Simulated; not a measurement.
# S8Bi8Cl7, r2SCAN: a self-consistent calculation at fixed positions

Program: an electronic-structure code (development build), plane waves with its own PAW datasets. The cell is a crystal's, with a point defect. It was generated, and needn't be a real material.

## Input

Lengths are in Å, energies in eV and positions fractional. Keys for the starting density, mixing and convergence are left out.

```yaml
crystal:
  lattice:
    - [7.815557, 3.954944, -0.141706]
    - [-0.137334, 8.176299, -0.023851]
    - [-0.167308, -0.029823, 10.18827]
  atoms:
    - { symbol: S, position: [0.811557, 0.246383, 0.952841] }
    - { symbol: S, position: [0.844595, 0.661201, 0.964198] }
    - { symbol: S, position: [0.681748, 0.042935, 0.436558] }
    - { symbol: S, position: [0.687401, 0.559631, 0.440508] }
    - { symbol: S, position: [0.317406, 0.495519, 0.549816] }
    - { symbol: S, position: [0.312543, 0.973439, 0.571466] }
    - { symbol: S, position: [0.17487, 0.277706, 0.052998] }
    - { symbol: S, position: [0.138624, 0.789801, 0.040802] }
    - { symbol: Bi, position: [0.175694, 0.031989, 0.923389] }
    - { symbol: Bi, position: [0.136878, 0.560865, 0.904636] }
    - { symbol: Bi, position: [0.342653, 0.174997, 0.362862] }
    - { symbol: Bi, position: [0.342179, 0.702807, 0.35534] }
    - { symbol: Bi, position: [0.646789, 0.288595, 0.636485] }
    - { symbol: Bi, position: [0.645125, 0.778508, 0.640005] }
    - { symbol: Bi, position: [0.826629, 0.463839, 0.11415] }
    - { symbol: Bi, position: [0.877739, 0.956036, 0.126161] }
    - { symbol: Cl, position: [0.485453, 0.896296, 0.174442] }
    - { symbol: Cl, position: [0.00766, 0.385652, 0.689176] }
    - { symbol: Cl, position: [0.016352, 0.892572, 0.677588] }
    - { symbol: Cl, position: [0.054473, 0.126969, 0.312485] }
    - { symbol: Cl, position: [0.011527, 0.62966, 0.279849] }
    - { symbol: Cl, position: [0.490145, 0.11366, 0.791602] }
    - { symbol: Cl, position: [0.459559, 0.611425, 0.812995] }
kpoints:
  mp_grid: { grid: [3, 3, 2], shift: [0.0, 0.0, 0.0] }
magnetization:
  spin_polarized: false
scf:
  occupations: { method: fermi_dirac, width: 0.0101 }
  lower_state_search: "off"
hamiltonian:
  pseudopotentials: { kind: paw }
  xc: r2scan
basis:
  ecutwfc: 500
```

## Result

- Free energy: -114128.9156 eV per cell, -4962.1268 eV per atom (its zero depends on the PAW datasets)
- Energy extrapolated to zero smearing: -114128.9141 eV per cell
- Valence electrons: 217
- k-points at the start of the run: 10
- Spin: not polarised

Electrons near each atom are the smooth valence density's integral over a sphere (radii in Å: S 1.32, Bi 1.40, Cl 1.28). The spheres may overlap, only waves up to 11 Å⁻¹ are summed, and the values aren't ionic charges.

| Atom | Electrons |
|---|---|
| S 1 | 5.30 |
| S 2 | 5.57 |
| S 3 | 5.15 |
| S 4 | 5.17 |
| S 5 | 5.14 |
| S 6 | 5.10 |
| S 7 | 5.42 |
| S 8 | 5.78 |
| Bi 9 | 12.73 |
| Bi 10 | 12.83 |
| Bi 11 | 12.54 |
| Bi 12 | 12.54 |
| Bi 13 | 12.48 |
| Bi 14 | 12.53 |
| Bi 15 | 12.86 |
| Bi 16 | 12.73 |
| Cl 17 | 6.18 |
| Cl 18 | 6.14 |
| Cl 19 | 6.13 |
| Cl 20 | 6.19 |
| Cl 21 | 6.20 |
| Cl 22 | 6.17 |
| Cl 23 | 6.17 |

Long-wave Fourier components of the smooth valence density, as the integral over the cell of the density times exp(-iG·r), in electrons:

| h k l | d, Å | Re | Im |
|---|---|---|---|
| 0 0 1 | 10.184 | 7.16 | 0.77 |
| 1 0 0 | 7.878 | 8.33 | -7.62 |
| 0 1 0 | 7.357 | 4.79 | 7.85 |
| 1 1 0 | 7.156 | -3.10 | -10.4 |
| 1 0 -1 | 6.333 | 48.4 | 8.36 |
| 1 0 1 | 6.134 | 37.5 | -12.1 |
| 0 1 1 | 5.990 | 2.03 | -4.52 |
| 0 1 -1 | 5.937 | -5.63 | 10.1 |
| 1 1 -1 | 5.914 | 4.80 | -6.27 |
| 1 1 1 | 5.799 | -6.42 | 1.69 |
| 0 0 2 | 5.092 | 3.70 | -3.25 |
| 1 -1 0 | 4.488 | -7.35 | -8.42 |
| 2 1 0 | 4.352 | 3.61 | 7.24 |
| 1 0 -2 | 4.342 | -40.5 | 3.71 |

This state isn't known to be the ground state.
